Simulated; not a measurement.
# Rb2O2Co, PBE with spin-orbit coupling: a self-consistent calculation at fixed positions

Program: an electronic-structure code (development build), plane waves with its own PAW datasets. The cell is a known structure type with other elements put in, at an estimated volume. It was generated, and needn't be a real material.

## Input

Lengths are in Å, energies in eV and positions fractional. Keys for the starting density, mixing and convergence are left out.

```yaml
crystal:
  lattice:
    - [0.0, 4.221957, 0.0]
    - [4.221957, 0.0, 0.0]
    - [2.110978, 2.110978, -6.661287]
  atoms:
    - { symbol: Rb, position: [0.3451, 0.3451, 0.3098] }
    - { symbol: Rb, position: [0.6549, 0.6549, 0.6902] }
    - { symbol: O, position: [0.1273, 0.1273, 0.7454] }
    - { symbol: O, position: [0.8727, 0.8727, 0.2546] }
    - { symbol: Co, position: [0.0, 0.0, 0.0], spin: 3, spin_axis: [0.02099, -0.08712, 0.99598] }
kpoints:
  mp_grid: { grid: [5, 5, 3], shift: [0.0, 0.0, 0.5] }
magnetization:
  noncollinear: true
  spin_orbit: true
scf:
  occupations: { method: fermi_dirac, width: 0.0174 }
hamiltonian:
  pseudopotentials: { kind: paw_fr }
  xc: pbe
basis:
  ecutwfc: 420
```

## Result

- Free energy: -12797.4985 eV per cell, -2559.4997 eV per atom (its zero depends on the PAW datasets)
- Energy extrapolated to zero smearing: -12797.4972 eV per cell
- Valence electrons: 47
- k-points at the start of the run: 38
- Spin: spinor wavefunctions
- Total spin moment of the cell: about (0.0, 0.0, 3.0) μB

Electrons near each atom are the smooth valence density's integral over a sphere (radii in Å: Rb 1.40, O 0.95, Co 1.39). The spheres may overlap, only waves up to 11 Å⁻¹ are summed, and the values aren't ionic charges. The spin moments are the program's own, under a smooth weight round each atom that overlaps its neighbours', so an atom can show some of a neighbour's spin and they needn't add up to the total.

| Atom | Electrons | Spin moment (x, y, z), μB |
|---|---|---|
| Rb 1 | 7.48 | 0.00, 0.00, 0.00 |
| Rb 2 | 7.48 | 0.00, 0.00, 0.00 |
| O 3 | 5.64 | 0.00, 0.01, 0.53 |
| O 4 | 5.64 | 0.00, 0.01, 0.53 |
| Co 5 | 17.60 | -0.01, 0.03, 2.23 |

Long-wave Fourier components of the smooth valence density, as its integral over the cell times exp(-iG·r), in electrons:

| h k l | d, Å | Re | Im |
|---|---|---|---|
| 0 0 1 | 6.661 | 10.0 | 0.00 |
| 0 1 0 | 4.025 | 15.0 | 0.00 |
| 1 0 0 | 4.025 | 15.0 | 0.00 |
| 0 1 1 | 4.025 | 15.0 | 0.00 |
| 1 0 1 | 4.025 | 15.0 | 0.00 |
| 0 0 2 | 3.331 | -3.60 | 0.00 |
| 0 1 -1 | 3.060 | 14.1 | 0.00 |
| 1 0 -1 | 3.060 | 14.1 | 0.00 |
| 0 1 2 | 3.060 | 14.1 | 0.00 |
| 1 0 2 | 3.060 | 14.1 | 0.00 |
| 1 -1 0 | 2.985 | 29.7 | 0.00 |
| 1 1 1 | 2.985 | 29.7 | 0.00 |
| 1 1 0 | 2.724 | 8.77 | 0.00 |
| 1 -1 1 | 2.724 | 8.77 | 0.00 |

This state isn't known to be the ground state.
